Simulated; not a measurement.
# C6N2I2, r2SCAN: a self-consistent calculation at fixed positions

Program: an electronic-structure code (development build), plane waves with its own PAW datasets. The cell is a known structure type with other elements put in, then strained and with its atoms displaced. It was generated, and needn't be a real material.

## Input

Lengths are in Å, energies in eV and positions fractional. Keys for the starting density, mixing and convergence are left out.

```yaml
crystal:
  lattice:
    - [5.484951, 0.084552, 0.03759]
    - [0.102448, 6.678657, -0.033829]
    - [-0.621805, -0.044111, 6.621467]
  atoms:
    - { symbol: C, position: [0.025331, 0.253723, 0.740088] }
    - { symbol: C, position: [0.972288, 0.723978, 0.265023] }
    - { symbol: C, position: [0.876007, 0.256322, 0.861689] }
    - { symbol: C, position: [0.136831, 0.740316, 0.103055] }
    - { symbol: C, position: [0.708593, 0.248201, 0.0185] }
    - { symbol: C, position: [0.299297, 0.744272, 0.968045] }
    - { symbol: "N", position: [0.58598, 0.25201, 0.17367] }
    - { symbol: "N", position: [0.412846, 0.735739, 0.825848] }
    - { symbol: I, position: [0.252191, 0.247233, 0.533931] }
    - { symbol: I, position: [0.744808, 0.766467, 0.47944] }
kpoints:
  mp_grid: { grid: [4, 3, 3], shift: [0.0, 0.5, 0.5] }
magnetization:
  spin_polarized: false
scf:
  occupations: { method: fermi_dirac }
  lower_state_search: "off"
hamiltonian:
  pseudopotentials: { kind: paw }
  xc: r2scan
basis:
  ecutwfc: 500
```

## Result

- Free energy: -17324.3132 eV per cell, -1732.4313 eV per atom (its zero depends on the PAW datasets)
- Energy extrapolated to zero smearing: -17324.3132 eV per cell
- Valence electrons: 68
- k-points at the start of the run: 19
- Spin: not polarised

Electrons near each atom are the smooth valence density's integral over a sphere (radii in Å: C 1.06, N 1.02, I 1.40). The spheres may overlap, only waves up to 11 Å⁻¹ are summed, and the values aren't ionic charges.

| Atom | Electrons |
|---|---|
| C 1 | 4.46 |
| C 2 | 3.76 |
| C 3 | 4.61 |
| C 4 | 4.24 |
| C 5 | 4.41 |
| C 6 | 5.04 |
| N 7 | 4.95 |
| N 8 | 5.21 |
| I 9 | 15.19 |
| I 10 | 15.09 |

Long-wave Fourier components of the smooth valence density, as the integral over the cell of the density times exp(-iG·r), in electrons:

| h k l | d, Å | Re | Im |
|---|---|---|---|
| 0 1 0 | 6.676 | 0.20 | -0.15 |
| 0 0 1 | 6.625 | -13.6 | 2.12 |
| 1 0 0 | 5.463 | 1.06 | -0.19 |
| 0 1 -1 | 4.728 | -8.53 | 0.27 |
| 0 1 1 | 4.678 | 4.43 | 0.22 |
| 1 0 -1 | 4.406 | -8.88 | -1.01 |
| 1 1 0 | 4.291 | -12.5 | 0.70 |
| 1 -1 0 | 4.168 | 11.6 | 1.99 |
| 1 0 1 | 4.047 | 5.04 | -0.14 |
| 1 1 -1 | 3.731 | 18.9 | -0.67 |
| 1 -1 -1 | 3.626 | -18.5 | -2.04 |
| 1 1 1 | 3.485 | 44.7 | -0.41 |
| 1 -1 1 | 3.437 | -44.0 | 0.16 |
| 0 2 0 | 3.338 | -43.3 | 0.27 |

This state isn't known to be the ground state.
